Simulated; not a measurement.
# B3La3Pt6, r2SCAN: a self-consistent calculation at fixed positions

Program: an electronic-structure code (development build), plane waves with its own PAW datasets. The cell is a slab in vacuum. It was generated, and needn't be a real material.

## Input

Lengths are in Å, energies in eV and positions fractional. Keys for the starting density, mixing and convergence are left out.

```yaml
crystal:
  lattice:
    - [7.791697, 0.0, 0.0]
    - [-0.01943, -5.463041, 0.0]
    - [0.0, 0.0, 17.315323]
  atoms:
    - { symbol: B, position: [0.505092, 0.861308, 0.083322] }
    - { symbol: B, position: [0.820987, 0.368254, 0.067312] }
    - { symbol: B, position: [0.161689, 0.114444, 0.210814] }
    - { symbol: La, position: [0.004946, 0.838871, 0.070633] }
    - { symbol: La, position: [0.332647, 0.371739, 0.074673] }
    - { symbol: La, position: [0.675458, 0.125788, 0.21236] }
    - { symbol: Pt, position: [0.001931, 0.841157, 0.247426] }
    - { symbol: Pt, position: [0.343541, 0.843162, 0.162704] }
    - { symbol: Pt, position: [0.648277, 0.600039, 0.130293] }
    - { symbol: Pt, position: [0.008042, 0.407836, 0.17106] }
    - { symbol: Pt, position: [0.340133, 0.377836, 0.254596] }
    - { symbol: Pt, position: [0.665666, 0.125706, 0.022851] }
kpoints:
  mp_grid: { grid: [3, 4, 1], shift: [0.5, 0.0, 0.0] }
magnetization:
  spin_polarized: false
scf:
  occupations: { method: fermi_dirac }
  lower_state_search: "off"
hamiltonian:
  pseudopotentials: { kind: paw }
  xc: r2scan
basis:
  ecutwfc: 500
```

## Result

- Free energy: -94486.9306 eV per cell, -7873.9109 eV per atom (its zero depends on the PAW datasets)
- Energy extrapolated to zero smearing: -94486.8264 eV per cell
- Valence electrons: 150
- k-points at the start of the run: 7
- Spin: not polarised

Electrons near each atom are the smooth valence density's integral over a sphere (radii in Å: B 1.15, La 1.40, Pt 1.40). The spheres may overlap, only waves up to 11 Å⁻¹ are summed, and the values aren't ionic charges.

| Atom | Electrons |
|---|---|
| B 1 | 3.37 |
| B 2 | 2.93 |
| B 3 | 3.04 |
| La 4 | 8.19 |
| La 5 | 8.24 |
| La 6 | 8.18 |
| Pt 7 | 17.02 |
| Pt 8 | 17.35 |
| Pt 9 | 17.30 |
| Pt 10 | 17.13 |
| Pt 11 | 16.91 |
| Pt 12 | 17.17 |

Long-wave Fourier components of the smooth valence density, as the integral over the cell of the density times exp(-iG·r), in electrons:

| h k l | d, Å | Re | Im |
|---|---|---|---|
| 0 0 1 | 17.315 | 74.4 | -107 |
| 0 0 2 | 8.658 | -31.8 | -75.5 |
| 1 0 0 | 7.792 | -2.92 | -0.97 |
| 1 0 1 | 7.105 | -21.2 | 8.20 |
| 1 0 -1 | 7.105 | 2.80 | 17.0 |
| 1 0 2 | 5.792 | -11.6 | 29.4 |
| 1 0 -2 | 5.792 | -17.7 | 20.2 |
| 0 0 3 | 5.772 | -31.7 | 2.13 |
| 0 1 0 | 5.463 | -2.86 | -1.31 |
| 0 1 1 | 5.210 | 5.88 | 5.63 |
| 0 1 -1 | 5.210 | -3.03 | -10.0 |
| 1 0 3 | 4.638 | 11.3 | 24.4 |
| 1 0 -3 | 4.638 | -21.7 | -2.49 |
| 0 1 2 | 4.620 | 18.0 | 1.24 |

This state isn't known to be the ground state.
